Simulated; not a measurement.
# K2PtS2, PBE: a self-consistent calculation at fixed positions

Program: an electronic-structure code (development build), plane waves with its own PAW datasets. The cell is strained, with displaced atoms. It was generated, and needn't be a real material.

## Input

Lengths are in Å, energies in eV and positions fractional. Keys for the starting density, mixing and convergence are left out.

```yaml
crystal:
  lattice:
    - [-0.052351, 0.046467, 3.582362]
    - [4.755107, -3.442957, 1.677042]
    - [4.973225, 3.662341, -1.813679]
  atoms:
    - { symbol: K, position: [0.524148, 0.706484, 0.681209] }
    - { symbol: K, position: [0.478704, 0.273691, 0.268254] }
    - { symbol: Pt, position: [0.00593, 0.01958, 0.981819] }
    - { symbol: S, position: [0.604211, 0.802748, 0.185855] }
    - { symbol: S, position: [0.266539, 0.207444, 0.779286] }
kpoints:
  mp_grid: { grid: [6, 3, 3], shift: [0.0, 0.0, 0.5] }
magnetization:
  spin_polarized: false
scf:
  occupations: { method: fermi_dirac }
  lower_state_search: "off"
hamiltonian:
  pseudopotentials: { kind: paw }
  xc: pbe
basis:
  ecutwfc: 420
```

## Result

- Free energy: -17406.1378 eV per cell, -3481.2276 eV per atom (its zero depends on the PAW datasets)
- Energy extrapolated to zero smearing: -17406.1376 eV per cell
- Valence electrons: 48
- k-points at the start of the run: 28
- Spin: not polarised

Electrons near each atom are the smooth valence density's integral over a sphere (radii in Å: K 1.40, Pt 1.40, S 1.32). The spheres may overlap, only waves up to 11 Å⁻¹ are summed, and the values aren't ionic charges.

| Atom | Electrons |
|---|---|
| K 1 | 7.85 |
| K 2 | 7.88 |
| Pt 3 | 17.54 |
| S 4 | 5.70 |
| S 5 | 5.67 |

Long-wave Fourier components of the smooth valence density, as the integral over the cell of the density times exp(-iG·r), in electrons:

| h k l | d, Å | Re | Im |
|---|---|---|---|
| 0 0 1 | 5.888 | 14.4 | 1.44 |
| 0 1 0 | 5.633 | 15.1 | -2.18 |
| 0 1 1 | 4.859 | 11.7 | -2.13 |
| 0 1 -1 | 3.572 | 17.9 | -3.22 |
| 1 0 -1 | 3.392 | 10.3 | -4.46 |
| 1 1 0 | 3.328 | 6.71 | -4.17 |
| 1 0 0 | 3.236 | -1.73 | -1.44 |
| 1 1 -1 | 3.167 | 0.30 | -2.06 |
| 0 1 2 | 3.003 | 18.5 | 3.95 |
| 0 0 2 | 2.944 | -1.88 | -1.17 |
| 0 2 1 | 2.900 | 17.7 | 0.45 |
| 0 2 0 | 2.817 | -2.59 | -3.30 |
| 1 0 -2 | 2.712 | 15.9 | -4.85 |
| 1 -1 -1 | 2.700 | 15.0 | -2.62 |

This state isn't known to be the ground state.
